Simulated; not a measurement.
# O8Ag2I2, LDA: a self-consistent calculation at fixed positions

Program: an electronic-structure code (development build), plane waves with its own PAW datasets. The cell matches entry 1509390 of the Crystallography Open Database, at 1.031 times its volume per atom.

## Input

Lengths are in Å, energies in eV and positions fractional. Keys for the starting density, mixing and convergence are left out.

```yaml
crystal:
  lattice:
    - [-2.71715501, 2.71715501, 6.08038574]
    - [2.71715501, -2.71715501, 6.08038574]
    - [2.71715501, 2.71715501, -6.08038574]
  atoms:
    - { symbol: O, position: [0.18, 0.25, 0.33] }
    - { symbol: O, position: [0.75, 0.92, 0.07] }
    - { symbol: O, position: [0.42, 0.85, 0.17] }
    - { symbol: O, position: [0.35, 0.68, 0.43] }
    - { symbol: O, position: [0.82, 0.75, 0.67] }
    - { symbol: O, position: [0.25, 0.08, 0.93] }
    - { symbol: O, position: [0.58, 0.15, 0.83] }
    - { symbol: O, position: [0.65, 0.32, 0.57] }
    - { symbol: Ag, position: [0.125, 0.375, 0.75] }
    - { symbol: Ag, position: [0.875, 0.625, 0.25] }
    - { symbol: I, position: [0.375, 0.125, 0.25] }
    - { symbol: I, position: [0.625, 0.875, 0.75] }
kpoints:
  mp_grid: { grid: [4, 4, 5], shift: [0.5, 0.5, 0.0] }
magnetization:
  spin_polarized: false
scf:
  occupations: { method: gaussian, width: 0.0629 }
  lower_state_search: "off"
hamiltonian:
  pseudopotentials: { kind: paw }
  xc: lda
basis:
  ecutwfc: 420
```

## Result

- Free energy: -34037.3956 eV per cell, -2836.4496 eV per atom (its zero depends on the PAW datasets)
- Energy extrapolated to zero smearing: -34037.3956 eV per cell
- Valence electrons: 120
- k-points at the start of the run: 40
- Spin: not polarised

Electrons near each atom are the smooth valence density's integral over a sphere (radii in Å: O 0.95, Ag 1.40, I 1.40). The spheres may overlap, only waves up to 11 Å⁻¹ are summed, and the values aren't ionic charges.

| Atom | Electrons |
|---|---|
| O 1 | 6.05 |
| O 2 | 6.05 |
| O 3 | 6.05 |
| O 4 | 6.05 |
| O 5 | 6.05 |
| O 6 | 6.05 |
| O 7 | 6.05 |
| O 8 | 6.05 |
| Ag 9 | 17.66 |
| Ag 10 | 17.66 |
| I 11 | 20.17 |
| I 12 | 20.17 |

Long-wave Fourier components of the smooth valence density, as its integral over the cell times exp(-iG·r), in electrons:

| h k l | d, Å | Re | Im |
|---|---|---|---|
| 0 1 0 | 4.962 | 7.33 | 0.00 |
| 0 1 -1 | 4.962 | 7.33 | 0.00 |
| 1 0 0 | 4.962 | -7.33 | 0.00 |
| 1 0 -1 | 4.962 | 7.33 | 0.00 |
| 1 2 -2 | 3.249 | 3.56 | 0.00 |
| 1 2 -1 | 3.249 | -3.56 | 0.00 |
| 2 1 -1 | 3.249 | -3.56 | 0.00 |
| 2 1 -2 | 3.249 | -3.56 | 0.00 |
| 0 2 -1 | 3.248 | 52.4 | 0.00 |
| 1 1 0 | 3.248 | -52.4 | 0.00 |
| 1 1 -2 | 3.248 | 52.4 | 0.00 |
| 2 0 -1 | 3.248 | -52.4 | 0.00 |
| 2 2 -2 | 3.040 | -34.2 | 0.00 |
| 1 -1 1 | 2.717 | -29.1 | 0.00 |

This state isn't known to be the ground state.
